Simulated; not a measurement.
# Pd4Pb2Nd4, r2SCAN: a self-consistent calculation at fixed positions

Program: an electronic-structure code (development build), plane waves with its own PAW datasets. The cell is disordered. It was generated, and needn't be a real material.

## Input

Lengths are in Å, energies in eV and positions fractional. Keys for the starting density, mixing and convergence are left out.

```yaml
crystal:
  lattice:
    - [6.877431, 1.002545, -0.216428]
    - [0.173783, 4.758235, -0.395178]
    - [-0.04078, 0.372327, 7.590962]
  atoms:
    - { symbol: Pd, position: [0.499485, 0.949498, 0.374592] }
    - { symbol: Pd, position: [0.274499, 0.407986, 0.446192] }
    - { symbol: Pd, position: [0.554434, 0.502913, 0.778729] }
    - { symbol: Pd, position: [0.441216, 0.967197, 0.946242] }
    - { symbol: Pb, position: [0.274266, 0.876311, 0.638378] }
    - { symbol: Pb, position: [0.063159, 0.449851, 0.715569] }
    - { symbol: Nd, position: [0.906977, 0.691722, 0.299537] }
    - { symbol: Nd, position: [0.023878, 0.134388, 0.028465] }
    - { symbol: Nd, position: [0.525949, 0.44128, 0.154902] }
    - { symbol: Nd, position: [0.760537, 0.956769, 0.685444] }
kpoints:
  mp_grid: { grid: [3, 4, 3], shift: [0.5, 0.5, 0.0] }
magnetization:
  spin_polarized: false
scf:
  occupations: { method: fermi_dirac, width: 0.1101 }
  lower_state_search: standard
hamiltonian:
  pseudopotentials: { kind: paw }
  xc: r2scan
basis:
  ecutwfc: 500
```

## Result

- Free energy: -81154.9482 eV per cell, -8115.4948 eV per atom (its zero depends on the PAW datasets)
- Energy extrapolated to zero smearing: -81154.1554 eV per cell
- Valence electrons: 156
- k-points at the start of the run: 18
- Spin: not polarised

Electrons near each atom are the smooth valence density's integral over a sphere (radii in Å: Pd 1.40, Pb 1.40, Nd 1.40). The spheres may overlap, only waves up to 11 Å⁻¹ are summed, and the values aren't ionic charges.

| Atom | Electrons |
|---|---|
| Pd 1 | 17.46 |
| Pd 2 | 17.54 |
| Pd 3 | 17.44 |
| Pd 4 | 17.45 |
| Pb 5 | 12.37 |
| Pb 6 | 12.36 |
| Nd 7 | 11.64 |
| Nd 8 | 11.64 |
| Nd 9 | 11.60 |
| Nd 10 | 11.67 |

Long-wave Fourier components of the smooth valence density, as its integral over the cell times exp(-iG·r), in electrons:

| h k l | d, Å | Re | Im |
|---|---|---|---|
| 0 0 1 | 7.594 | -9.26 | 13.8 |
| 1 0 0 | 6.835 | -29.9 | -15.0 |
| 1 0 -1 | 5.141 | -3.96 | 11.2 |
| 1 0 1 | 5.022 | -1.60 | 11.9 |
| 0 1 0 | 4.696 | 2.11 | 4.87 |
| 1 1 0 | 4.247 | -17.8 | -3.16 |
| 0 1 -1 | 4.047 | 9.49 | -6.61 |
| 0 1 1 | 3.943 | 7.24 | -10.5 |
| 0 0 2 | 3.797 | -9.28 | 10.8 |
| 1 1 -1 | 3.773 | 5.62 | -34.8 |
| 1 1 1 | 3.643 | 26.0 | -9.93 |
| 1 -1 0 | 3.579 | -0.77 | 8.84 |
| 2 0 0 | 3.418 | 27.7 | 4.16 |
| 1 0 -2 | 3.353 | -5.66 | -3.03 |

This state isn't known to be the ground state.
